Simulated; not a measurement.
# MgPd, a composed functional: a self-consistent calculation at fixed positions

Program: an electronic-structure code (development build), plane waves with its own PAW datasets. The cell is strained, with displaced atoms. It was generated, and needn't be a real material.

## Input

Lengths are in Å, energies in eV and positions fractional. Keys for the starting density, mixing and convergence are left out.

```yaml
crystal:
  lattice:
    - [3.2055, -0.07527, 0.01623]
    - [-0.07527, 3.065364, -0.03443]
    - [0.01623, -0.03443, 3.224112]
  atoms:
    - { symbol: Mg, position: [0.995073, 0.983709, 0.991432] }
    - { symbol: Pd, position: [0.522641, 0.48801, 0.4761] }
kpoints:
  mp_grid: { grid: [6, 6, 6], shift: [0.0, 0.0, 0.0] }
magnetization:
  spin_polarized: false
scf:
  occupations: { method: fermi_dirac }
  lower_state_search: "off"
hamiltonian:
  pseudopotentials: { kind: paw }
  xc: { exchange: slater, correlation: none }
basis:
  ecutwfc: 420
```

## Result

- Free energy: -8604.2032 eV per cell, -4302.1016 eV per atom (its zero depends on the PAW datasets)
- Energy extrapolated to zero smearing: -8604.1859 eV per cell
- Valence electrons: 28
- k-points at the start of the run: 112
- Spin: not polarised

Electrons near each atom are the smooth valence density's integral over a sphere (radii in Å: Mg 1.40, Pd 1.40). The spheres may overlap, only waves up to 11 Å⁻¹ are summed, and the values aren't ionic charges.

| Atom | Electrons |
|---|---|
| Mg 1 | 9.25 |
| Pd 2 | 17.29 |

Long-wave Fourier components of the smooth valence density, as its integral over the cell times exp(-iG·r), in electrons:

| h k l | d, Å | Re | Im |
|---|---|---|---|
| 0 0 1 | 3.223 | -4.80 | -1.45 |
| 1 0 0 | 3.203 | -4.77 | 1.97 |
| 0 1 0 | 3.062 | -4.63 | -0.15 |
| 1 0 1 | 2.283 | 14.9 | 0.59 |
| 1 -1 0 | 2.268 | 14.7 | -2.33 |
| 1 0 -1 | 2.261 | 14.4 | -2.64 |
| 0 1 -1 | 2.244 | 14.7 | -0.35 |
| 0 1 1 | 2.197 | 14.1 | 2.81 |
| 1 1 0 | 2.162 | 14.1 | 0.25 |
| 1 -1 1 | 1.875 | -1.10 | 0.35 |
| 1 -1 -1 | 1.836 | -0.58 | 1.62 |
| 1 1 -1 | 1.803 | -0.70 | 1.76 |
| 1 1 1 | 1.788 | -0.84 | 0.48 |
| 0 0 2 | 1.612 | 9.59 | 1.99 |

This state isn't known to be the ground state.
